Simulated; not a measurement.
# Y2C2I2, PBE: a self-consistent calculation at fixed positions

Program: an electronic-structure code (development build), plane waves with its own PAW datasets. The cell is strained, with displaced atoms. It was generated, and needn't be a real material.

## Input

Lengths are in Å, energies in eV and positions fractional. Keys for the starting density, mixing and convergence are left out.

```yaml
crystal:
  lattice:
    - [0.001816, 3.904251, -0.05948]
    - [3.701158, -1.95044, -0.081701]
    - [0.881698, 0.160231, -10.574098]
  atoms:
    - { symbol: "Y", position: [0.16806, 0.308745, 0.854761] }
    - { symbol: "Y", position: [0.903436, 0.685727, 0.13922] }
    - { symbol: C, position: [0.409838, 0.794379, 0.958943] }
    - { symbol: C, position: [0.546681, 0.132493, 0.028022] }
    - { symbol: I, position: [0.177964, 0.344751, 0.330952] }
    - { symbol: I, position: [0.808631, 0.625173, 0.666656] }
kpoints:
  mp_grid: { grid: [5, 5, 2], shift: [0.0, 0.0, 0.5] }
magnetization:
  spin_polarized: false
scf:
  occupations: { method: fermi_dirac }
  lower_state_search: "off"
hamiltonian:
  pseudopotentials: { kind: paw }
  xc: pbe
basis:
  ecutwfc: 420
```

## Result

- Free energy: -23229.1438 eV per cell, -3871.5240 eV per atom (its zero depends on the PAW datasets)
- Energy extrapolated to zero smearing: -23229.1217 eV per cell
- Valence electrons: 64
- k-points at the start of the run: 25
- Spin: not polarised

Electrons near each atom are the smooth valence density's integral over a sphere (radii in Å: Y 1.40, C 1.06, I 1.40). The spheres may overlap, only waves up to 11 Å⁻¹ are summed, and the values aren't ionic charges.

| Atom | Electrons |
|---|---|
| Y 1 | 8.98 |
| Y 2 | 8.87 |
| C 3 | 3.84 |
| C 4 | 3.80 |
| I 5 | 15.18 |
| I 6 | 15.19 |

Long-wave Fourier components of the smooth valence density, as its integral over the cell times exp(-iG·r), in electrons:

| h k l | d, Å | Re | Im |
|---|---|---|---|
| 0 0 1 | 10.539 | 4.28 | 0.44 |
| 0 0 2 | 5.270 | -11.7 | 0.17 |
| 0 1 0 | 3.680 | -17.3 | -0.93 |
| 0 1 1 | 3.603 | -0.91 | -0.28 |
| 0 0 3 | 3.513 | 16.2 | 0.43 |
| 1 -1 0 | 3.451 | 10.9 | -1.37 |
| 1 0 0 | 3.445 | 12.1 | -2.14 |
| 0 1 -1 | 3.358 | 13.8 | 2.57 |
| 1 0 1 | 3.355 | -14.6 | -4.29 |
| 1 -1 -1 | 3.305 | -14.3 | -1.18 |
| 1 -1 1 | 3.255 | 2.36 | 0.86 |
| 1 0 -1 | 3.200 | 6.28 | 0.34 |
| 0 1 2 | 3.191 | 32.0 | 2.94 |
| 1 0 2 | 2.995 | 14.8 | -1.12 |

This state isn't known to be the ground state.
